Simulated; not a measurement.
# Cu2La2Se2O2, a composed functional: a self-consistent calculation at fixed positions

Program: an electronic-structure code (development build), plane waves with its own PAW datasets. The cell matches entry 1532344 of the Crystallography Open Database, at 1.013 times its volume per atom.

## Input

Lengths are in Å, energies in eV and positions fractional. Keys for the starting density, mixing and convergence are left out.

```yaml
crystal:
  lattice:
    - [4.084516, 0.0, 0.0]
    - [0.0, 4.084516, 0.0]
    - [0.0, 0.0, 8.835128]
  atoms:
    - { symbol: Cu, position: [0.25, 0.75, 0.5] }
    - { symbol: Cu, position: [0.75, 0.25, 0.5] }
    - { symbol: La, position: [0.25, 0.25, 0.1398] }
    - { symbol: La, position: [0.75, 0.75, 0.8602] }
    - { symbol: Se, position: [0.25, 0.25, 0.6698] }
    - { symbol: Se, position: [0.75, 0.75, 0.3302] }
    - { symbol: O, position: [0.25, 0.75, 0.0] }
    - { symbol: O, position: [0.75, 0.25, 0.0] }
kpoints:
  mp_grid: { grid: [5, 5, 2], shift: [0.0, 0.0, 0.0] }
magnetization:
  spin_polarized: false
scf:
  occupations: { method: fermi_dirac, width: 0.0326 }
  lower_state_search: "off"
hamiltonian:
  pseudopotentials: { kind: paw }
  xc: { exchange: r2scan, correlation: pbe }
basis:
  ecutwfc: 500
```

## Result

- Free energy: -37894.6411 eV per cell, -4736.8301 eV per atom (its zero depends on the PAW datasets)
- Energy extrapolated to zero smearing: -37894.6411 eV per cell
- Valence electrons: 104
- k-points at the start of the run: 12
- Spin: not polarised

Electrons near each atom are the smooth valence density's integral over a sphere (radii in Å: Cu 1.40, La 1.40, Se 1.40, O 0.95). The spheres may overlap, only waves up to 11 Å⁻¹ are summed, and the values aren't ionic charges.

| Atom | Electrons |
|---|---|
| Cu 1 | 18.45 |
| Cu 2 | 18.45 |
| La 3 | 8.24 |
| La 4 | 8.24 |
| Se 5 | 15.23 |
| Se 6 | 15.23 |
| O 7 | 5.77 |
| O 8 | 5.77 |

Long-wave Fourier components of the smooth valence density, as its integral over the cell times exp(-iG·r), in electrons:

| h k l | d, Å | Re | Im |
|---|---|---|---|
| 0 0 1 | 8.835 | -27.4 | 0.00 |
| 0 0 2 | 4.418 | 27.6 | 0.00 |
| 0 1 1 | 3.708 | 13.3 | 0.00 |
| 0 1 -1 | 3.708 | -13.3 | 0.00 |
| 1 0 1 | 3.708 | 13.3 | 0.00 |
| 1 0 -1 | 3.708 | -13.3 | 0.00 |
| 0 1 2 | 2.999 | -26.3 | 0.00 |
| 0 1 -2 | 2.999 | 26.3 | 0.00 |
| 1 0 2 | 2.999 | -26.3 | 0.00 |
| 1 0 -2 | 2.999 | 26.3 | 0.00 |
| 0 0 3 | 2.945 | -5.18 | 0.00 |
| 1 1 0 | 2.888 | 8.91 | 0.00 |
| 1 -1 0 | 2.888 | -8.91 | 0.00 |
| 1 1 1 | 2.745 | -13.8 | 0.00 |

This state isn't known to be the ground state.
